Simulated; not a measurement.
# Ba2P2O8, PBE: a self-consistent calculation at fixed positions

Program: an electronic-structure code (development build), plane waves with its own PAW datasets. The cell is a crystal's, with a point defect. It was generated, and needn't be a real material.

## Input

Lengths are in Å, energies in eV and positions fractional. Keys for the starting density, mixing and convergence are left out.

```yaml
crystal:
  lattice:
    - [5.909802, 0.066901, 0.012121]
    - [-2.896963, 4.867078, 0.060038]
    - [-2.920451, 1.695376, 7.179217]
  atoms:
    - { symbol: Ba, position: [0.025401, 0.013459, 0.003948] }
    - { symbol: Ba, position: [0.200932, 0.767021, 0.623511] }
    - { symbol: P, position: [0.398165, 0.5734, 0.216566] }
    - { symbol: P, position: [0.574763, 0.361189, 0.793546] }
    - { symbol: O, position: [0.323796, 0.679815, 0.012326] }
    - { symbol: O, position: [0.68886, 0.349375, 0.001015] }
    - { symbol: O, position: [0.262047, 0.698616, 0.287534] }
    - { symbol: O, position: [0.306234, 0.290865, 0.305108] }
    - { symbol: O, position: [0.701367, 0.685856, 0.30039] }
    - { symbol: O, position: [0.705575, 0.277677, 0.697085] }
    - { symbol: O, position: [0.271612, 0.28835, 0.695618] }
    - { symbol: O, position: [0.730398, 0.732475, 0.701724] }
kpoints:
  mp_grid: { grid: [4, 4, 3], shift: [0.5, 0.0, 0.0] }
magnetization:
  spin_polarized: false
scf:
  occupations: { method: fermi_dirac, width: 0.1007 }
  lower_state_search: "off"
hamiltonian:
  pseudopotentials: { kind: paw }
  xc: pbe
total_charge: 2
basis:
  ecutwfc: 420
```

## Result

- Free energy: -17962.4059 eV per cell, -1496.8672 eV per atom (its zero depends on the PAW datasets)
- Energy extrapolated to zero smearing: -17962.0935 eV per cell
- Valence electrons: 76
- k-points at the start of the run: 24
- Spin: not polarised

Electrons near each atom are the smooth valence density's integral over a sphere (radii in Å: Ba 1.40, P 1.39, O 0.95). The spheres may overlap, only waves up to 11 Å⁻¹ are summed, and the values aren't ionic charges.

| Atom | Electrons |
|---|---|
| Ba 1 | 7.25 |
| Ba 2 | 7.24 |
| P 3 | 10.49 |
| P 4 | 8.51 |
| O 5 | 5.82 |
| O 6 | 5.69 |
| O 7 | 5.55 |
| O 8 | 5.90 |
| O 9 | 5.64 |
| O 10 | 5.68 |
| O 11 | 5.71 |
| O 12 | 5.43 |

Long-wave Fourier components of the smooth valence density, as its integral over the cell times exp(-iG·r), in electrons:

| h k l | d, Å | Re | Im |
|---|---|---|---|
| 0 0 1 | 7.161 | 4.89 | 4.62 |
| 1 0 0 | 4.992 | -8.30 | -7.41 |
| 1 -1 -1 | 4.889 | -9.84 | 5.38 |
| 0 1 0 | 4.748 | -11.2 | 4.54 |
| 1 0 -1 | 4.585 | 10.3 | 1.02 |
| 1 -1 0 | 4.521 | 7.66 | -3.97 |
| 0 1 1 | 4.502 | 10.3 | 0.01 |
| 1 0 1 | 3.735 | -7.94 | 4.31 |
| 1 -1 -2 | 3.683 | -9.76 | -5.57 |
| 0 0 2 | 3.581 | -13.0 | -6.00 |
| 0 1 -1 | 3.572 | -7.68 | -5.42 |
| 0 1 2 | 3.274 | 8.28 | -1.10 |
| 1 0 -2 | 3.262 | 8.01 | 1.78 |
| 1 -1 1 | 3.244 | 4.70 | -1.79 |

This state isn't known to be the ground state.
